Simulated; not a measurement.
# Pb4O4H2I2Ge, PBE: a self-consistent calculation at fixed positions

Program: an electronic-structure code (development build), plane waves with its own PAW datasets. The cell is a crystal's, with a point defect. It was generated, and needn't be a real material.

## Input

Lengths are in Å, energies in eV and positions fractional. Keys for the starting density, mixing and convergence are left out.

```yaml
crystal:
  lattice:
    - [0.05481, 4.105121, -0.01648]
    - [6.756404, -1.960859, 0.06179]
    - [3.272924, 0.081262, -8.936328]
  atoms:
    - { symbol: Pb, position: [0.645879, 0.300796, 0.454408] }
    - { symbol: Pb, position: [0.327495, 0.694427, 0.545734] }
    - { symbol: Pb, position: [0.654684, 0.3337, 0.859461] }
    - { symbol: Pb, position: [0.336792, 0.675845, 0.148758] }
    - { symbol: O, position: [0.730959, 0.487052, 0.616114] }
    - { symbol: O, position: [0.247625, 0.507553, 0.386938] }
    - { symbol: O, position: [0.752417, 0.480177, 0.17034] }
    - { symbol: O, position: [0.265704, 0.518151, 0.833867] }
    - { symbol: H, position: [0.665912, 0.388082, 0.129977] }
    - { symbol: H, position: [0.309019, 0.629981, 0.877655] }
    - { symbol: I, position: [0.501599, 0.991476, 0.763415] }
    - { symbol: I, position: [0.510664, 0.024199, 0.228377] }
    - { symbol: Ge, position: [0.082424, 0.2141, 0.725113] }
kpoints:
  mp_grid: { grid: [5, 3, 2], shift: [0.0, 0.0, 0.0] }
magnetization:
  spin_polarized: false
scf:
  occupations: { method: fermi_dirac }
  lower_state_search: "off"
hamiltonian:
  pseudopotentials: { kind: paw }
  xc: pbe
basis:
  ecutwfc: 420
```

## Result

- Free energy: -69241.0781 eV per cell, -5326.2368 eV per atom (its zero depends on the PAW datasets)
- Energy extrapolated to zero smearing: -69241.0577 eV per cell
- Valence electrons: 130
- k-points at the start of the run: 16
- Spin: not polarised

Electrons near each atom are the smooth valence density's integral over a sphere (radii in Å: Pb 1.40, O 0.95, H 0.66, I 1.40, Ge 1.40). The spheres may overlap, only waves up to 11 Å⁻¹ are summed, and the values aren't ionic charges.

| Atom | Electrons |
|---|---|
| Pb 1 | 11.99 |
| Pb 2 | 11.97 |
| Pb 3 | 12.23 |
| Pb 4 | 12.09 |
| O 5 | 5.64 |
| O 6 | 5.65 |
| O 7 | 5.94 |
| O 8 | 5.84 |
| H 9 | 1.41 |
| H 10 | 1.04 |
| I 11 | 15.39 |
| I 12 | 15.25 |
| Ge 13 | 13.22 |

Long-wave Fourier components of the smooth valence density, as its integral over the cell times exp(-iG·r), in electrons:

| h k l | d, Å | Re | Im |
|---|---|---|---|
| 0 0 1 | 8.962 | -9.17 | 12.7 |
| 0 1 0 | 6.387 | -10.4 | -13.9 |
| 0 1 1 | 6.298 | 23.1 | 4.37 |
| 0 1 -1 | 4.531 | -10.9 | -0.69 |
| 0 0 2 | 4.481 | -28.5 | -4.56 |
| 0 1 2 | 4.436 | -6.11 | 8.29 |
| 1 0 0 | 3.933 | -36.8 | -5.83 |
| 1 -1 0 | 3.882 | -38.8 | 6.68 |
| 1 0 1 | 3.759 | 0.28 | 10.5 |
| 1 -1 -1 | 3.691 | 5.20 | -9.66 |
| 1 0 -1 | 3.462 | -2.33 | -6.49 |
| 1 -1 1 | 3.446 | -3.27 | 7.13 |
| 0 2 1 | 3.390 | 2.26 | -7.01 |
| 0 1 -2 | 3.197 | -37.7 | 11.6 |

This state isn't known to be the ground state.
